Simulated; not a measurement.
# S4Nb2Sn2, PBE: a self-consistent calculation at fixed positions

Program: an electronic-structure code (development build), plane waves with its own PAW datasets. The cell matches entry 1524323 of the Crystallography Open Database, at 1.044 times its volume per atom.

## Input

Lengths are in Å, energies in eV and positions fractional. Keys for the starting density, mixing and convergence are left out.

```yaml
crystal:
  lattice:
    - [3.372152, 0.0, 0.0]
    - [-1.686076, 2.920371, 0.0]
    - [0.0, 0.0, 17.621627]
  atoms:
    - { symbol: S, position: [0.0, 0.0, 0.16] }
    - { symbol: S, position: [0.0, 0.0, 0.66] }
    - { symbol: S, position: [0.0, 0.0, 0.34] }
    - { symbol: S, position: [0.0, 0.0, 0.84] }
    - { symbol: Nb, position: [0.3333, 0.6667, 0.25] }
    - { symbol: Nb, position: [0.6666, 0.3333, 0.75] }
    - { symbol: Sn, position: [0.0, 0.0, 0.0] }
    - { symbol: Sn, position: [0.0, 0.0, 0.5] }
kpoints:
  mp_grid: { grid: [6, 6, 1], shift: [0.0, 0.0, 0.0] }
magnetization:
  spin_polarized: false
scf:
  occupations: { method: fermi_dirac }
  lower_state_search: "off"
hamiltonian:
  pseudopotentials: { kind: paw }
  xc: pbe
basis:
  ecutwfc: 420
```

## Result

- Free energy: -24768.5020 eV per cell, -3096.0628 eV per atom (its zero depends on the PAW datasets)
- Energy extrapolated to zero smearing: -24768.4542 eV per cell
- Valence electrons: 78
- k-points at the start of the run: 13
- Spin: not polarised

Electrons near each atom are the smooth valence density's integral over a sphere (radii in Å: S 1.32, Nb 1.40, Sn 1.40). The spheres may overlap, only waves up to 11 Å⁻¹ are summed, and the values aren't ionic charges.

| Atom | Electrons |
|---|---|
| S 1 | 5.45 |
| S 2 | 5.45 |
| S 3 | 5.45 |
| S 4 | 5.45 |
| Nb 5 | 11.40 |
| Nb 6 | 11.40 |
| Sn 7 | 12.06 |
| Sn 8 | 12.06 |

Long-wave Fourier components of the smooth valence density, as its integral over the cell times exp(-iG·r), in electrons:

| h k l | d, Å | Re | Im |
|---|---|---|---|
| 0 0 2 | 8.811 | -7.27 | 0.00 |
| 0 0 4 | 4.405 | 29.1 | 0.00 |
| 0 0 6 | 2.937 | 12.8 | 0.00 |
| 0 1 0 | 2.920 | 19.2 | 0.00 |
| 1 0 0 | 2.920 | 19.2 | 0.00 |
| 1 -1 0 | 2.920 | 19.2 | 0.00 |
| 0 1 1 | 2.881 | 11.2 | 0.00 |
| 0 1 -1 | 2.881 | -11.2 | 0.00 |
| 1 0 1 | 2.881 | -11.2 | 0.00 |
| 1 0 -1 | 2.881 | 11.2 | 0.00 |
| 1 -1 1 | 2.881 | 11.2 | 0.00 |
| 1 -1 -1 | 2.881 | -11.2 | 0.00 |
| 0 1 2 | 2.772 | 17.3 | 0.00 |
| 0 1 -2 | 2.772 | 17.3 | 0.00 |

This state isn't known to be the ground state.
